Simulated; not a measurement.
# Ni2Si2O6, r2SCANh: a self-consistent calculation at fixed positions

Program: an electronic-structure code (development build), plane waves with its own PAW datasets. The cell is a known structure type with other elements put in, at an estimated volume. It was generated, and needn't be a real material.

## Input

Lengths are in Å, energies in eV and positions fractional. Keys for the starting density, mixing and convergence are left out.

```yaml
crystal:
  lattice:
    - [4.900105, 0.0, 0.0]
    - [-2.450053, 4.243619, 0.0]
    - [0.0, -2.829076, 5.115495]
  atoms:
    - { symbol: Ni, position: [0.0, 0.0, 0.0] }
    - { symbol: Ni, position: [0.5, 0.0, 0.5] }
    - { symbol: Si, position: [0.25, 0.5, 0.75] }
    - { symbol: Si, position: [0.75, 0.5, 0.25] }
    - { symbol: O, position: [0.54838, 0.5, 0.75] }
    - { symbol: O, position: [0.25, 0.79838, 0.75] }
    - { symbol: O, position: [0.95162, 0.20162, 0.75] }
    - { symbol: O, position: [0.45162, 0.5, 0.25] }
    - { symbol: O, position: [0.75, 0.20162, 0.25] }
    - { symbol: O, position: [0.04838, 0.79838, 0.25] }
kpoints:
  mp_grid: { grid: [3, 3, 2], shift: [0, 0, 0] }
magnetization:
  spin_polarized: false
scf:
  occupations: { method: cold, width: 0.0123 }
hamiltonian:
  pseudopotentials: { kind: paw }
  xc: r2scanh
total_charge: -2
basis:
  ecutwfc: 500
```

## Result

The hybrid ran on the mesh above. Its free energy and density were then corrected to a 5×5×4 mesh, by adding the change that an r2SCAN run showed between the two meshes.

- Free energy: -16355.2126 eV per cell, -1635.5213 eV per atom (its zero depends on the PAW datasets)
- Valence electrons: 82
- k-points at the start of the run: 8
- Spin: not polarised

Electrons near each atom are the smooth valence density's integral over a sphere (radii in Å: Ni 1.38, Si 1.40, O 0.95). The spheres may overlap, only waves up to 11 Å⁻¹ are summed, and the values aren't ionic charges.

| Atom | Electrons |
|---|---|
| Ni 1 | 17.70 |
| Ni 2 | 17.70 |
| Si 3 | 8.86 |
| Si 4 | 8.86 |
| O 5 | 6.02 |
| O 6 | 6.02 |
| O 7 | 6.02 |
| O 8 | 6.02 |
| O 9 | 6.02 |
| O 10 | 6.02 |

Long-wave Fourier components of the smooth valence density, as its integral over the cell times exp(-iG·r), in electrons:

| h k l | d, Å | Re | Im |
|---|---|---|---|
| 0 1 0 | 3.713 | 22.7 | 0.00 |
| 1 0 -1 | 3.713 | 22.7 | 0.00 |
| 1 -1 1 | 3.713 | 22.7 | 0.00 |
| 0 1 -2 | 2.846 | 32.1 | 0.00 |
| 1 0 1 | 2.846 | 32.1 | 0.00 |
| 1 -1 -1 | 2.846 | 32.1 | 0.00 |
| 0 0 2 | 2.558 | -0.57 | 0.00 |
| 1 1 -1 | 2.450 | 14.3 | 0.00 |
| 1 -2 1 | 2.450 | 14.3 | 0.00 |
| 2 -1 0 | 2.450 | 14.3 | 0.00 |
| 1 1 -2 | 2.210 | -17.4 | 0.00 |
| 1 -2 0 | 2.210 | -17.4 | 0.00 |
| 1 -2 2 | 2.210 | 17.4 | 0.00 |
| 1 1 0 | 2.210 | 17.4 | 0.00 |

This state isn't known to be the ground state.
